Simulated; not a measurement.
# Cs4F4NiBr2, r2SCAN: a self-consistent calculation at fixed positions

Program: an electronic-structure code (development build), plane waves with its own PAW datasets. The cell is a stack of two films. It was generated, and needn't be a real material.

## Input

Lengths are in Å, energies in eV and positions fractional. Keys for the starting density, mixing and convergence are left out.

```yaml
crystal:
  lattice:
    - [3.893557, -0.001801, -0.024564]
    - [1.948337, -3.347226, -0.043625]
    - [-0.131631, 0.193941, 20.746599]
  atoms:
    - { symbol: Cs, position: [0.83862, 0.076138, 0.041667] }
    - { symbol: Cs, position: [0.12878, 0.44055, 0.232373] }
    - { symbol: Cs, position: [0.52776, 0.72569, 0.417605] }
    - { symbol: Cs, position: [0.837874, 0.099571, 0.603129] }
    - { symbol: F, position: [0.505781, 0.764839, 0.137238] }
    - { symbol: F, position: [0.82854, 0.095332, 0.324545] }
    - { symbol: F, position: [0.159231, 0.426345, 0.509511] }
    - { symbol: F, position: [0.486963, 0.748174, 0.697246] }
    - { symbol: Ni, position: [0.453033, 0.710911, 0.877587] }
    - { symbol: Br, position: [0.776586, 0.02169, 0.815324] }
    - { symbol: Br, position: [0.122903, 0.372453, 0.936521] }
kpoints:
  mp_grid: { grid: [5, 5, 1], shift: [0.5, 0.0, 0.5] }
magnetization:
  spin_polarized: false
scf:
  occupations: { method: methfessel_paxton, width: 0.1323 }
  lower_state_search: "off"
hamiltonian:
  pseudopotentials: { kind: paw }
  xc: r2scan
basis:
  ecutwfc: 500
```

## Result

- Free energy: -37422.7105 eV per cell, -3402.0646 eV per atom (its zero depends on the PAW datasets)
- Energy extrapolated to zero smearing: -37422.7011 eV per cell
- Valence electrons: 96
- k-points at the start of the run: 13
- Spin: not polarised

Electrons near each atom are the smooth valence density's integral over a sphere (radii in Å: Cs 1.40, F 0.96, Ni 1.38, Br 1.40). The spheres may overlap, only waves up to 11 Å⁻¹ are summed, and the values aren't ionic charges.

| Atom | Electrons |
|---|---|
| Cs 1 | 6.76 |
| Cs 2 | 6.71 |
| Cs 3 | 6.71 |
| Cs 4 | 6.70 |
| F 5 | 6.70 |
| F 6 | 6.71 |
| F 7 | 6.71 |
| F 8 | 6.61 |
| Ni 9 | 17.31 |
| Br 10 | 6.01 |
| Br 11 | 6.30 |

Long-wave Fourier components of the smooth valence density, as its integral over the cell times exp(-iG·r), in electrons:

| h k l | d, Å | Re | Im |
|---|---|---|---|
| 0 0 1 | 20.743 | 8.81 | 6.93 |
| 0 0 2 | 10.371 | 2.23 | 13.8 |
| 0 0 3 | 6.914 | -9.63 | 12.2 |
| 0 0 4 | 5.186 | -16.4 | 1.25 |
| 0 0 5 | 4.149 | -16.4 | -7.98 |
| 0 0 6 | 3.457 | 5.51 | -13.5 |
| 1 1 0 | 3.366 | 7.99 | -13.9 |
| 1 0 0 | 3.364 | -13.6 | 0.98 |
| 0 1 0 | 3.346 | -0.18 | 15.1 |
| 1 1 -1 | 3.334 | -3.69 | -15.0 |
| 1 0 -1 | 3.321 | -12.9 | 10.1 |
| 1 0 1 | 3.320 | -6.98 | -12.6 |
| 0 1 -1 | 3.313 | 11.7 | 11.2 |
| 1 1 1 | 3.312 | 12.8 | -4.42 |

This state isn't known to be the ground state.
